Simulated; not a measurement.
# Cl8IrLi6, a composed functional: a self-consistent calculation at fixed positions

Program: an electronic-structure code (development build), plane waves with its own PAW datasets. The cell is a known structure type with other elements put in, at an estimated volume. It was generated, and needn't be a real material.

## Input

Lengths are in Å, energies in eV and positions fractional. Keys for the starting density, mixing and convergence are left out.

```yaml
crystal:
  lattice:
    - [0.0, 5.221561, 5.221561]
    - [5.221561, 0.0, 5.221561]
    - [5.221561, 5.221561, 0.0]
  atoms:
    - { symbol: Cl, position: [0.25, 0.25, 0.25] }
    - { symbol: Cl, position: [0.75, 0.75, 0.75] }
    - { symbol: Ir, position: [0.0, 0.0, 0.0] }
    - { symbol: Li, position: [0.5, 0.0, 0.0] }
    - { symbol: Li, position: [0.5, 0.0, 0.5] }
    - { symbol: Li, position: [0.0, 0.5, 0.5] }
    - { symbol: Li, position: [0.0, 0.5, 0.0] }
    - { symbol: Li, position: [0.5, 0.5, 0.0] }
    - { symbol: Li, position: [0.0, 0.0, 0.5] }
    - { symbol: Cl, position: [0.755, 0.245, 0.245] }
    - { symbol: Cl, position: [0.245, 0.755, 0.245] }
    - { symbol: Cl, position: [0.245, 0.755, 0.755] }
    - { symbol: Cl, position: [0.755, 0.245, 0.755] }
    - { symbol: Cl, position: [0.245, 0.245, 0.755] }
    - { symbol: Cl, position: [0.755, 0.755, 0.245] }
kpoints:
  mp_grid: { grid: [3, 3, 3], shift: [0.0, 0.0, 0.0] }
magnetization:
  spin_polarized: false
scf:
  occupations: { method: fermi_dirac }
  lower_state_search: "off"
hamiltonian:
  pseudopotentials: { kind: paw }
  xc: { exchange: r2scan, correlation: pbe }
basis:
  ecutwfc: 500
```

## Result

- Free energy: -21871.6426 eV per cell, -1458.1095 eV per atom (its zero depends on the PAW datasets)
- Energy extrapolated to zero smearing: -21871.5588 eV per cell
- Valence electrons: 91
- k-points at the start of the run: 4
- Spin: not polarised

Electrons near each atom are the smooth valence density's integral over a sphere (radii in Å: Cl 1.28, Ir 1.40, Li 1.40). The spheres may overlap, only waves up to 11 Å⁻¹ are summed, and the values aren't ionic charges.

| Atom | Electrons |
|---|---|
| Cl 1 | 6.29 |
| Cl 2 | 6.29 |
| Ir 3 | 15.63 |
| Li 4 | 2.54 |
| Li 5 | 2.54 |
| Li 6 | 2.54 |
| Li 7 | 2.54 |
| Li 8 | 2.54 |
| Li 9 | 2.54 |
| Cl 10 | 6.27 |
| Cl 11 | 6.27 |
| Cl 12 | 6.27 |
| Cl 13 | 6.27 |
| Cl 14 | 6.27 |
| Cl 15 | 6.27 |

Long-wave Fourier components of the smooth valence density, as its integral over the cell times exp(-iG·r), in electrons:

| h k l | d, Å | Re | Im |
|---|---|---|---|
| 0 0 1 | 6.029 | 15.7 | 0.00 |
| 0 1 0 | 6.029 | 15.7 | 0.00 |
| 1 0 0 | 6.029 | 15.7 | 0.00 |
| 1 1 1 | 6.029 | 15.7 | 0.00 |
| 0 1 1 | 5.222 | 9.33 | 0.00 |
| 1 0 1 | 5.222 | 9.33 | 0.00 |
| 1 1 0 | 5.222 | 9.33 | 0.00 |
| 0 1 -1 | 3.692 | 7.87 | 0.00 |
| 1 0 -1 | 3.692 | 7.87 | 0.00 |
| 1 1 2 | 3.692 | 7.87 | 0.00 |
| 1 2 1 | 3.692 | 7.87 | 0.00 |
| 1 -1 0 | 3.692 | 7.87 | 0.00 |
| 2 1 1 | 3.692 | 7.87 | 0.00 |
| 0 1 2 | 3.149 | 10.1 | 0.00 |

This state isn't known to be the ground state.
